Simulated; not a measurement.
# Co4O12Ba2Pr, r2SCAN: a self-consistent calculation at fixed positions

Program: an electronic-structure code (development build), plane waves with its own PAW datasets. The cell is a crystal's, with a point defect. It was generated, and needn't be a real material.

## Input

Lengths are in Å, energies in eV and positions fractional. Keys for the starting density, mixing and convergence are left out.

```yaml
crystal:
  lattice:
    - [7.992026, -0.006697, 0.021184]
    - [-0.003349, 3.980002, 0.008481]
    - [0.020683, 0.016562, 7.763154]
  atoms:
    - { symbol: Co, position: [0.24592, 0.502571, 0.254196], spin: 3.0 }
    - { symbol: Co, position: [0.750982, 0.503536, 0.24445], spin: -3.0 }
    - { symbol: Co, position: [0.254334, 0.484259, 0.751813], spin: -3.0 }
    - { symbol: Co, position: [0.748923, 0.497557, 0.75143], spin: 3.0 }
    - { symbol: O, position: [0.252588, 0.002709, 0.220821] }
    - { symbol: O, position: [0.753478, 0.004376, 0.220857] }
    - { symbol: O, position: [0.997616, 0.485762, 0.223195] }
    - { symbol: O, position: [0.497732, 0.494176, 0.221882] }
    - { symbol: O, position: [0.250608, 0.998081, 0.774719] }
    - { symbol: O, position: [0.751058, 0.991773, 0.779046] }
    - { symbol: O, position: [0.002136, 0.507158, 0.776953] }
    - { symbol: O, position: [0.499436, 0.50196, 0.780521] }
    - { symbol: Ba, position: [0.002027, 0.001292, 0.999716] }
    - { symbol: Ba, position: [0.497407, 0.9986, 0.001773] }
    - { symbol: Pr, position: [0.500007, 0.007933, 0.500525], spin: -2.0 }
    - { symbol: O, position: [0.250798, 0.506477, 0.998168] }
    - { symbol: O, position: [0.748511, 0.495309, 0.996625] }
    - { symbol: O, position: [0.249525, 0.497574, 0.499596] }
    - { symbol: O, position: [0.749481, 0.505858, 0.499641] }
kpoints:
  mp_grid: { grid: [3, 5, 3], shift: [0.0, 0.5, 0.0] }
magnetization:
  spin_polarized: true
scf:
  occupations: { method: fermi_dirac }
hamiltonian:
  pseudopotentials: { kind: paw }
  xc: r2scan
basis:
  ecutwfc: 500
```

## Result

- Free energy: -46223.8496 eV per cell, -2432.8342 eV per atom (its zero depends on the PAW datasets)
- Energy extrapolated to zero smearing: -46223.6657 eV per cell
- Valence electrons: 173
- k-points at the start of the run: 23
- Spin: collinear
- Total spin moment of the cell: about 12.7 μB

Electrons near each atom are the smooth valence density's integral over a sphere (radii in Å: Co 1.39, O 0.95, Ba 1.40, Pr 1.40). The spheres may overlap, only waves up to 11 Å⁻¹ are summed, and the values aren't ionic charges. The spin moments are the program's own, from other spheres that don't overlap.

| Atom | Electrons | Spin moment, μB |
|---|---|---|
| Co 1 | 16.92 | 2.51 |
| Co 2 | 16.95 | 2.44 |
| Co 3 | 17.03 | 2.38 |
| Co 4 | 16.97 | 2.46 |
| O 5 | 5.60 | 0.32 |
| O 6 | 5.59 | 0.33 |
| O 7 | 5.54 | 0.58 |
| O 8 | 5.64 | 0.15 |
| O 9 | 5.60 | 0.30 |
| O 10 | 5.59 | 0.33 |
| O 11 | 5.51 | 0.61 |
| O 12 | 5.65 | 0.15 |
| Ba 13 | 7.48 | 0.05 |
| Ba 14 | 7.51 | 0.04 |
| Pr 15 | 10.11 | -2.07 |
| O 16 | 5.62 | 0.30 |
| O 17 | 5.63 | 0.34 |
| O 18 | 5.58 | 0.40 |
| O 19 | 5.56 | 0.39 |

Long-wave Fourier components of the smooth valence density, as its integral over the cell times exp(-iG·r), in electrons:

| h k l | d, Å | Re | Im |
|---|---|---|---|
| 1 0 0 | 7.992 | -11.1 | -0.33 |
| 0 0 1 | 7.763 | 14.1 | 0.14 |
| 1 0 1 | 5.583 | 9.24 | -0.13 |
| 1 0 -1 | 5.554 | 9.08 | 1.73 |
| 2 0 0 | 3.996 | -57.5 | 0.66 |
| 0 1 0 | 3.980 | -57.4 | -1.52 |
| 0 0 2 | 3.881 | -54.7 | 0.44 |
| 1 -1 0 | 3.565 | -5.22 | -0.35 |
| 2 0 1 | 3.561 | 1.51 | -0.02 |
| 1 1 0 | 3.560 | -7.71 | 0.08 |
| 0 1 1 | 3.548 | 2.59 | 0.15 |
| 2 0 -1 | 3.545 | 2.30 | 0.41 |
| 0 1 -1 | 3.535 | 1.32 | 0.33 |
| 1 0 2 | 3.499 | -5.28 | 0.06 |

This state isn't known to be the ground state. An open f shell has many self-consistent states, and a run often ends in a higher one.
